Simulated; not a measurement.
# BaYCo2Se5, a composed functional: a self-consistent calculation at fixed positions

Program: an electronic-structure code (development build), plane waves with its own PAW datasets. The cell is a known structure type with other elements put in, then strained and with its atoms displaced. It was generated, and needn't be a real material.

## Input

Lengths are in Å, energies in eV and positions fractional. Keys for the starting density, mixing and convergence are left out.

```yaml
crystal:
  lattice:
    - [4.834562, -0.003205, 0.001362]
    - [-0.003205, 4.83989, -0.017775]
    - [0.002624, -0.034261, 9.355649]
  atoms:
    - { symbol: Ba, position: [0.002854, 0.99973, 0.998152] }
    - { symbol: "Y", position: [0.999283, 0.995771, 0.50129] }
    - { symbol: Co, position: [0.496536, 0.498403, 0.248189] }
    - { symbol: Co, position: [0.496653, 0.510631, 0.739894] }
    - { symbol: Se, position: [0.487614, 0.502542, 0.001424] }
    - { symbol: Se, position: [0.990909, 0.501753, 0.313026] }
    - { symbol: Se, position: [0.493376, 0.005536, 0.311474] }
    - { symbol: Se, position: [0.983005, 0.500592, 0.687679] }
    - { symbol: Se, position: [0.49846, 0.008609, 0.68888] }
kpoints:
  mp_grid: { grid: [3, 3, 1], shift: [0, 0, 0] }
magnetization:
  spin_polarized: false
scf:
  occupations: { method: fermi_dirac }
hamiltonian:
  pseudopotentials: { kind: paw }
  xc:
    exchange: pbe
    correlation: pbe
    exx: { coeff: 0.441, omega: 0.138 }
basis:
  ecutwfc: 420
```

## Result

The hybrid ran on the mesh above. Its free energy and density were then corrected to a 4×4×2 mesh, by adding the change that a PBE run showed between the two meshes.

- Free energy: -47424.5082 eV per cell, -5269.3898 eV per atom (its zero depends on the PAW datasets)
- Valence electrons: 135
- k-points at the start of the run: 5
- Spin: not polarised

Electrons near each atom are the smooth valence density's integral over a sphere (radii in Å: Ba 1.40, Y 1.40, Co 1.39, Se 1.40). The spheres may overlap, only waves up to 11 Å⁻¹ are summed, and the values aren't ionic charges.

| Atom | Electrons |
|---|---|
| Ba 1 | 7.26 |
| Y 2 | 8.62 |
| Co 3 | 16.43 |
| Co 4 | 16.40 |
| Se 5 | 15.18 |
| Se 6 | 15.15 |
| Se 7 | 15.15 |
| Se 8 | 15.16 |
| Se 9 | 15.17 |

Long-wave Fourier components of the smooth valence density, as its integral over the cell times exp(-iG·r), in electrons:

| h k l | d, Å | Re | Im |
|---|---|---|---|
| 0 0 1 | 9.355 | -9.99 | 0.04 |
| 0 1 0 | 4.840 | -29.4 | 0.26 |
| 1 0 0 | 4.835 | -29.4 | -0.24 |
| 0 0 2 | 4.678 | -40.6 | -2.30 |
| 0 1 -1 | 4.312 | -13.2 | 0.06 |
| 1 0 1 | 4.296 | -15.3 | -1.52 |
| 1 0 -1 | 4.294 | -13.3 | -1.95 |
| 0 1 1 | 4.286 | -14.7 | 0.61 |
| 1 -1 0 | 3.423 | 1.01 | -1.60 |
| 1 1 0 | 3.418 | 0.99 | -0.67 |
| 0 1 -2 | 3.376 | 24.3 | -1.94 |
| 1 0 2 | 3.363 | 25.4 | 0.92 |
| 1 0 -2 | 3.361 | 24.1 | -3.62 |
| 0 1 2 | 3.351 | 23.9 | 2.39 |

This state isn't known to be the ground state.
